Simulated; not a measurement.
# P6NaAu2Rh, PBE: a self-consistent calculation at fixed positions

Program: an electronic-structure code (development build), plane waves with its own PAW datasets. The cell is a known structure type with other elements put in, then strained and with its atoms displaced. It was generated, and needn't be a real material.

## Input

Lengths are in Å, energies in eV and positions fractional. Keys for the starting density, mixing and convergence are left out.

```yaml
crystal:
  lattice:
    - [0.077101, 4.291574, 4.457717]
    - [4.425985, 0.25027, 4.284548]
    - [4.701771, 4.394191, -0.025516]
  atoms:
    - { symbol: P, position: [0.752516, 0.262161, 0.230678] }
    - { symbol: P, position: [0.23057, 0.797393, 0.214976] }
    - { symbol: P, position: [0.225592, 0.766126, 0.757196] }
    - { symbol: P, position: [0.756297, 0.254013, 0.78553] }
    - { symbol: P, position: [0.211671, 0.23093, 0.756751] }
    - { symbol: P, position: [0.754268, 0.761923, 0.245683] }
    - { symbol: Na, position: [0.514197, 0.513524, 0.48794] }
    - { symbol: Au, position: [0.28808, 0.259964, 0.25751] }
    - { symbol: Au, position: [0.753009, 0.745731, 0.747929] }
    - { symbol: Rh, position: [0.999006, 0.995585, 0.991075] }
kpoints:
  mp_grid: { grid: [4, 4, 4], shift: [0.0, 0.0, 0.5] }
magnetization:
  spin_polarized: false
scf:
  occupations: { method: fermi_dirac }
  lower_state_search: "off"
hamiltonian:
  pseudopotentials: { kind: paw }
  xc: pbe
basis:
  ecutwfc: 420
```

## Result

- Free energy: -38707.9269 eV per cell, -3870.7927 eV per atom (its zero depends on the PAW datasets)
- Energy extrapolated to zero smearing: -38707.8488 eV per cell
- Valence electrons: 94
- k-points at the start of the run: 32
- Spin: not polarised

Electrons near each atom are the smooth valence density's integral over a sphere (radii in Å: P 1.39, Na 1.40, Au 1.40, Rh 1.40). The spheres may overlap, only waves up to 11 Å⁻¹ are summed, and the values aren't ionic charges.

| Atom | Electrons |
|---|---|
| P 1 | 4.40 |
| P 2 | 5.11 |
| P 3 | 4.63 |
| P 4 | 5.44 |
| P 5 | 5.07 |
| P 6 | 4.68 |
| Na 7 | 9.39 |
| Au 8 | 17.67 |
| Au 9 | 17.65 |
| Rh 10 | 18.58 |

Long-wave Fourier components of the smooth valence density, as its integral over the cell times exp(-iG·r), in electrons:

| h k l | d, Å | Re | Im |
|---|---|---|---|
| 0 0 1 | 5.190 | 7.73 | 0.25 |
| 1 1 1 | 5.165 | 14.7 | 1.16 |
| 1 0 0 | 5.036 | 4.88 | 1.40 |
| 0 1 0 | 4.777 | 6.34 | 0.96 |
| 0 1 1 | 4.510 | -2.79 | 1.52 |
| 1 1 0 | 4.378 | -2.10 | 1.84 |
| 1 0 1 | 4.206 | -2.05 | 5.91 |
| 1 0 -1 | 3.218 | 38.7 | -4.88 |
| 1 1 2 | 3.210 | 38.1 | -2.20 |
| 2 1 1 | 3.091 | 36.2 | -7.06 |
| 1 2 1 | 3.071 | 36.8 | -5.41 |
| 0 1 -1 | 2.978 | 37.3 | -1.40 |
| 1 -1 0 | 2.958 | 37.0 | -3.74 |
| 0 1 2 | 2.787 | 6.19 | 0.79 |

This state isn't known to be the ground state.
